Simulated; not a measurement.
# SmRe5, r2SCAN: a self-consistent calculation at fixed positions

Program: an electronic-structure code (development build), plane waves with its own PAW datasets. The cell is a known structure type with other elements put in, then strained and with its atoms displaced. It was generated, and needn't be a real material.

## Input

Lengths are in Å, energies in eV and positions fractional. Keys for the starting density, mixing and convergence are left out.

```yaml
crystal:
  lattice:
    - [2.610683, 4.613518, 0.067128]
    - [-2.630823, 4.625146, 0.030851]
    - [0.029306, 0.045698, 4.297034]
  atoms:
    - { symbol: Sm, position: [0.973861, 0.99789, 0.985205] }
    - { symbol: Re, position: [0.335133, 0.304035, 0.018929] }
    - { symbol: Re, position: [0.675807, 0.666019, 0.032011] }
    - { symbol: Re, position: [0.489358, 0.536723, 0.51244] }
    - { symbol: Re, position: [0.499543, 0.028758, 0.539544] }
    - { symbol: Re, position: [0.96127, 0.522304, 0.550357] }
kpoints:
  mp_grid: { grid: [4, 4, 4], shift: [0.5, 0.0, 0.0] }
magnetization:
  spin_polarized: false
scf:
  occupations: { method: cold, width: 0.0998 }
hamiltonian:
  pseudopotentials: { kind: paw }
  xc: r2scan
basis:
  ecutwfc: 500
```

## Result

- Free energy: -62655.2191 eV per cell, -10442.5365 eV per atom (its zero depends on the PAW datasets)
- Energy extrapolated to zero smearing: -62655.2239 eV per cell
- Valence electrons: 91
- k-points at the start of the run: 32
- Spin: not polarised

Electrons near each atom are the smooth valence density's integral over a sphere (radii in Å: Sm 1.40, Re 1.40). The spheres may overlap, only waves up to 11 Å⁻¹ are summed, and the values aren't ionic charges.

| Atom | Electrons |
|---|---|
| Sm 1 | 13.85 |
| Re 2 | 13.96 |
| Re 3 | 14.09 |
| Re 4 | 14.00 |
| Re 5 | 14.17 |
| Re 6 | 14.17 |

Long-wave Fourier components of the smooth valence density, as its integral over the cell times exp(-iG·r), in electrons:

| h k l | d, Å | Re | Im |
|---|---|---|---|
| 1 1 0 | 4.619 | -13.2 | 0.28 |
| 0 1 0 | 4.567 | -8.82 | 1.42 |
| 1 0 0 | 4.549 | -10.9 | 4.30 |
| 0 0 1 | 4.296 | 1.00 | 4.59 |
| 1 1 1 | 3.179 | 5.89 | 0.20 |
| 1 0 1 | 3.159 | 9.68 | 2.23 |
| 0 1 -1 | 3.132 | 9.77 | -3.08 |
| 0 1 1 | 3.127 | 10.5 | -1.42 |
| 1 1 -1 | 3.113 | 7.38 | 3.57 |
| 1 0 -1 | 3.089 | 9.63 | -1.66 |
| 1 2 0 | 2.660 | 15.1 | 8.66 |
| 2 1 0 | 2.649 | 14.4 | -0.07 |
| 1 -1 0 | 2.620 | 14.6 | -2.67 |
| 2 2 0 | 2.309 | 19.2 | -0.98 |

This state isn't known to be the ground state.
